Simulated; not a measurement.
# LaGeS4Li2, a composed functional: a self-consistent calculation at fixed positions

Program: an electronic-structure code (development build), plane waves with its own PAW datasets. The cell is a known structure type with other elements put in, at an estimated volume. It was generated, and needn't be a real material.

## Input

Lengths are in Å, energies in eV and positions fractional. Keys for the starting density, mixing and convergence are left out.

```yaml
crystal:
  lattice:
    - [-3.24631, 3.24631, 3.817379]
    - [3.24631, -3.24631, 3.817379]
    - [3.24631, 3.24631, -3.817379]
  atoms:
    - { symbol: La, position: [0.0, 0.0, 0.0] }
    - { symbol: Ge, position: [0.5, 0.5, 0.0] }
    - { symbol: S, position: [0.46722, 0.46722, 0.60724] }
    - { symbol: S, position: [0.53278, 0.14002, 0.0] }
    - { symbol: S, position: [0.85998, 0.85998, 0.39276] }
    - { symbol: S, position: [0.14002, 0.53278, 0.0] }
    - { symbol: Li, position: [0.75, 0.25, 0.5] }
    - { symbol: Li, position: [0.25, 0.75, 0.5] }
kpoints:
  mp_grid: { grid: [4, 4, 4], shift: [0.5, 0.5, 0.5] }
magnetization:
  spin_polarized: false
scf:
  occupations: { method: fermi_dirac }
  lower_state_search: "off"
hamiltonian:
  pseudopotentials: { kind: paw }
  xc: { exchange: r2scan, correlation: pbe }
basis:
  ecutwfc: 500
```

## Result

- Free energy: -14611.3781 eV per cell, -1826.4223 eV per atom (its zero depends on the PAW datasets)
- Energy extrapolated to zero smearing: -14611.3200 eV per cell
- Valence electrons: 55
- k-points at the start of the run: 11
- Spin: not polarised

Electrons near each atom are the smooth valence density's integral over a sphere (radii in Å: La 1.40, Ge 1.40, S 1.32, Li 1.40). The spheres may overlap, only waves up to 11 Å⁻¹ are summed, and the values aren't ionic charges.

| Atom | Electrons |
|---|---|
| La 1 | 8.09 |
| Ge 2 | 13.53 |
| S 3 | 5.50 |
| S 4 | 5.50 |
| S 5 | 5.50 |
| S 6 | 5.50 |
| Li 7 | 2.89 |
| Li 8 | 2.89 |

Long-wave Fourier components of the smooth valence density, as its integral over the cell times exp(-iG·r), in electrons:

| h k l | d, Å | Re | Im |
|---|---|---|---|
| 0 1 0 | 4.946 | -7.76 | 0.00 |
| 0 1 -1 | 4.946 | -7.76 | 0.00 |
| 1 0 0 | 4.946 | -7.76 | 0.00 |
| 1 0 -1 | 4.946 | -7.76 | 0.00 |
| 1 -1 0 | 4.591 | 15.5 | 0.00 |
| 0 0 1 | 4.591 | 15.5 | 0.00 |
| 1 1 -1 | 3.817 | 5.14 | 0.00 |
| 1 -1 -1 | 3.246 | 8.82 | 0.00 |
| 1 -1 1 | 3.246 | 8.82 | 0.00 |
| 0 2 -1 | 2.935 | 16.5 | -8.17 |
| 1 1 0 | 2.935 | 16.5 | 8.17 |
| 1 1 -2 | 2.935 | 16.5 | 8.17 |
| 2 0 -1 | 2.935 | 16.5 | -8.17 |
| 0 1 1 | 2.714 | -4.52 | -4.52 |

This state isn't known to be the ground state.
